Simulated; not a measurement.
# Mg2In4S8, r2SCAN: a self-consistent calculation at fixed positions

Program: an electronic-structure code (development build), plane waves with its own PAW datasets. The cell matches entry 9012321 of the Crystallography Open Database, at 0.987 times its volume per atom.

## Input

Lengths are in Å, energies in eV and positions fractional. Keys for the starting density, mixing and convergence are left out.

```yaml
crystal:
  lattice:
    - [0.0, 5.320223, 5.320223]
    - [5.320223, 0.0, 5.320223]
    - [5.320223, 5.320223, 0.0]
  atoms:
    - { symbol: Mg, position: [0.0, 0.0, 0.0] }
    - { symbol: Mg, position: [0.25, 0.25, 0.25] }
    - { symbol: In, position: [0.625, 0.625, 0.625] }
    - { symbol: In, position: [0.125, 0.625, 0.625] }
    - { symbol: In, position: [0.625, 0.625, 0.125] }
    - { symbol: In, position: [0.625, 0.125, 0.625] }
    - { symbol: S, position: [0.384, 0.384, 0.384] }
    - { symbol: S, position: [0.402, 0.866, 0.866] }
    - { symbol: S, position: [0.384, 0.384, 0.848] }
    - { symbol: S, position: [0.866, 0.402, 0.866] }
    - { symbol: S, position: [0.848, 0.384, 0.384] }
    - { symbol: S, position: [0.866, 0.866, 0.866] }
    - { symbol: S, position: [0.384, 0.848, 0.384] }
    - { symbol: S, position: [0.866, 0.866, 0.402] }
kpoints:
  mp_grid: { grid: [3, 3, 3], shift: [0.0, 0.0, 0.0] }
magnetization:
  spin_polarized: false
scf:
  occupations: { method: fermi_dirac }
  lower_state_search: "off"
hamiltonian:
  pseudopotentials: { kind: paw }
  xc: r2scan
basis:
  ecutwfc: 500
```

## Result

- Free energy: -33560.9325 eV per cell, -2397.2095 eV per atom (its zero depends on the PAW datasets)
- Energy extrapolated to zero smearing: -33560.9325 eV per cell
- Valence electrons: 120
- k-points at the start of the run: 4
- Spin: not polarised

Electrons near each atom are the smooth valence density's integral over a sphere (radii in Å: Mg 1.40, In 1.40, S 1.32). The spheres may overlap, only waves up to 11 Å⁻¹ are summed, and the values aren't ionic charges.

| Atom | Electrons |
|---|---|
| Mg 1 | 9.00 |
| Mg 2 | 9.00 |
| In 3 | 11.48 |
| In 4 | 11.48 |
| In 5 | 11.48 |
| In 6 | 11.48 |
| S 7 | 5.46 |
| S 8 | 5.46 |
| S 9 | 5.46 |
| S 10 | 5.46 |
| S 11 | 5.46 |
| S 12 | 5.46 |
| S 13 | 5.46 |
| S 14 | 5.46 |

Long-wave Fourier components of the smooth valence density, as its integral over the cell times exp(-iG·r), in electrons:

| h k l | d, Å | Re | Im |
|---|---|---|---|
| 0 0 1 | 6.143 | -9.16 | 9.16 |
| 0 1 0 | 6.143 | -9.16 | 9.16 |
| 1 0 0 | 6.143 | -9.16 | 9.16 |
| 1 1 1 | 6.143 | -9.16 | -9.16 |
| 0 1 -1 | 3.762 | 15.7 | 0.00 |
| 1 0 -1 | 3.762 | 15.7 | 0.00 |
| 1 1 2 | 3.762 | 15.7 | 0.00 |
| 1 2 1 | 3.762 | 15.7 | 0.00 |
| 1 -1 0 | 3.762 | 15.7 | 0.00 |
| 2 1 1 | 3.762 | 15.7 | 0.00 |
| 0 1 2 | 3.208 | 18.0 | 18.0 |
| 0 2 1 | 3.208 | 18.0 | 18.0 |
| 1 0 2 | 3.208 | 18.0 | 18.0 |
| 1 1 -1 | 3.208 | 18.0 | -18.0 |

This state isn't known to be the ground state.
